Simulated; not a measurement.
# CaSnB2O6, PBE: a self-consistent calculation at fixed positions

Program: an electronic-structure code (development build), plane waves with its own PAW datasets. The cell matches entry 9009324 of the Crystallography Open Database, at 1.015 times its volume per atom.

## Input

Lengths are in Å, energies in eV and positions fractional. Keys for the starting density, mixing and convergence are left out.

```yaml
crystal:
  lattice:
    - [2.441247, 4.228362, 0.0]
    - [-2.441247, 4.228362, 0.0]
    - [-2.441247, 1.409451, 5.387025]
  atoms:
    - { symbol: Ca, position: [0.0, 0.0, 0.0] }
    - { symbol: Sn, position: [0.5, 0.0, 0.5] }
    - { symbol: B, position: [0.2395, 0.521, 0.7185] }
    - { symbol: B, position: [0.7605, 0.479, 0.2815] }
    - { symbol: O, position: [0.508, 0.219, 0.7251] }
    - { symbol: O, position: [0.273, 0.7829, 0.7251] }
    - { symbol: O, position: [0.9441, 0.5479, 0.7251] }
    - { symbol: O, position: [0.492, 0.781, 0.2749] }
    - { symbol: O, position: [0.727, 0.2171, 0.2749] }
    - { symbol: O, position: [0.0559, 0.4521, 0.2749] }
kpoints:
  mp_grid: { grid: [5, 5, 4], shift: [0.0, 0.5, 0.0] }
magnetization:
  spin_polarized: false
scf:
  occupations: { method: gaussian, width: 0.0757 }
  lower_state_search: "off"
hamiltonian:
  pseudopotentials: { kind: paw }
  xc: pbe
basis:
  ecutwfc: 420
```

## Result

- Free energy: -11566.6987 eV per cell, -1156.6699 eV per atom (its zero depends on the PAW datasets)
- Energy extrapolated to zero smearing: -11566.6987 eV per cell
- Valence electrons: 66
- k-points at the start of the run: 51
- Spin: not polarised

Electrons near each atom are the smooth valence density's integral over a sphere (radii in Å: Ca 1.40, Sn 1.40, B 1.15, O 0.95). The spheres may overlap, only waves up to 11 Å⁻¹ are summed, and the values aren't ionic charges.

| Atom | Electrons |
|---|---|
| Ca 1 | 8.50 |
| Sn 2 | 12.69 |
| B 3 | 5.24 |
| B 4 | 5.24 |
| O 5 | 5.90 |
| O 6 | 5.90 |
| O 7 | 5.90 |
| O 8 | 5.90 |
| O 9 | 5.90 |
| O 10 | 5.90 |

Long-wave Fourier components of the smooth valence density, as its integral over the cell times exp(-iG·r), in electrons:

| h k l | d, Å | Re | Im |
|---|---|---|---|
| 0 0 1 | 5.387 | -9.38 | 0.00 |
| 0 1 1 | 4.091 | -4.81 | 0.00 |
| 1 0 0 | 4.091 | -4.81 | 0.00 |
| 1 1 0 | 4.091 | -4.81 | 0.00 |
| 1 0 -1 | 3.746 | 7.29 | 0.00 |
| 0 1 0 | 3.746 | 7.29 | 0.00 |
| 1 1 1 | 3.746 | 7.29 | 0.00 |
| 0 1 2 | 2.921 | 21.0 | 0.00 |
| 1 0 1 | 2.921 | 21.0 | 0.00 |
| 1 1 -1 | 2.921 | 21.0 | 0.00 |
| 0 0 2 | 2.693 | -13.4 | 0.00 |
| 0 1 -1 | 2.568 | 1.50 | 0.00 |
| 1 0 -2 | 2.568 | 1.50 | 0.00 |
| 1 1 2 | 2.568 | 1.50 | 0.00 |

This state isn't known to be the ground state.
